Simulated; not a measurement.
# Cu2C2O6, r2SCAN: a self-consistent calculation at fixed positions

Program: an electronic-structure code (development build), plane waves with its own PAW datasets. The cell matches entry 9000104 of the Crystallography Open Database, at 1.046 times its volume per atom.

## Input

Lengths are in Å, energies in eV and positions fractional. Keys for the starting density, mixing and convergence are left out.

```yaml
crystal:
  lattice:
    - [4.868127, 0.0, 0.0]
    - [-2.434064, 4.215924, 0.0]
    - [0.0, -2.810613, 5.237601]
  atoms:
    - { symbol: Cu, position: [0.0, 0.0, 0.0] }
    - { symbol: Cu, position: [0.5, 0.0, 0.5] }
    - { symbol: C, position: [0.25, 0.5, 0.75] }
    - { symbol: C, position: [0.75, 0.5, 0.25] }
    - { symbol: O, position: [0.5181, 0.5, 0.75] }
    - { symbol: O, position: [0.25, 0.7681, 0.75] }
    - { symbol: O, position: [0.9819, 0.2319, 0.75] }
    - { symbol: O, position: [0.4819, 0.5, 0.25] }
    - { symbol: O, position: [0.75, 0.2319, 0.25] }
    - { symbol: O, position: [0.0181, 0.7681, 0.25] }
kpoints:
  mp_grid: { grid: [5, 5, 4], shift: [0.0, 0.5, 0.0] }
magnetization:
  spin_polarized: false
scf:
  occupations: { method: fermi_dirac }
  lower_state_search: "off"
hamiltonian:
  pseudopotentials: { kind: paw }
  xc: r2scan
basis:
  ecutwfc: 500
```

## Result

- Free energy: -17171.8482 eV per cell, -1717.1848 eV per atom (its zero depends on the PAW datasets)
- Energy extrapolated to zero smearing: -17171.7407 eV per cell
- Valence electrons: 82
- k-points at the start of the run: 33
- Spin: not polarised

Electrons near each atom are the smooth valence density's integral over a sphere (radii in Å: Cu 1.40, C 1.06, O 0.95). The spheres may overlap, only waves up to 11 Å⁻¹ are summed, and the values aren't ionic charges.

| Atom | Electrons |
|---|---|
| Cu 1 | 18.09 |
| Cu 2 | 18.09 |
| C 3 | 5.69 |
| C 4 | 5.69 |
| O 5 | 5.89 |
| O 6 | 5.89 |
| O 7 | 5.89 |
| O 8 | 5.89 |
| O 9 | 5.89 |
| O 10 | 5.89 |

Long-wave Fourier components of the smooth valence density, as the integral over the cell of the density times exp(-iG·r), in electrons:

| h k l | d, Å | Re | Im |
|---|---|---|---|
| 0 1 0 | 3.715 | 18.8 | 0.00 |
| 1 0 -1 | 3.715 | 18.8 | 0.00 |
| 1 -1 1 | 3.715 | 18.8 | 0.00 |
| 0 1 -2 | 2.874 | 38.7 | 0.00 |
| 1 0 1 | 2.874 | 38.7 | 0.00 |
| 1 -1 -1 | 2.874 | 38.7 | 0.00 |
| 0 0 2 | 2.619 | -0.43 | 0.00 |
| 1 1 -1 | 2.434 | 19.9 | 0.00 |
| 1 -2 1 | 2.434 | 19.9 | 0.00 |
| 2 -1 0 | 2.434 | 19.9 | 0.00 |
| 1 1 0 | 2.207 | 15.1 | 0.00 |
| 1 1 -2 | 2.207 | -15.1 | 0.00 |
| 1 -2 0 | 2.207 | -15.1 | 0.00 |
| 1 -2 2 | 2.207 | 15.1 | 0.00 |

This state isn't known to be the ground state.
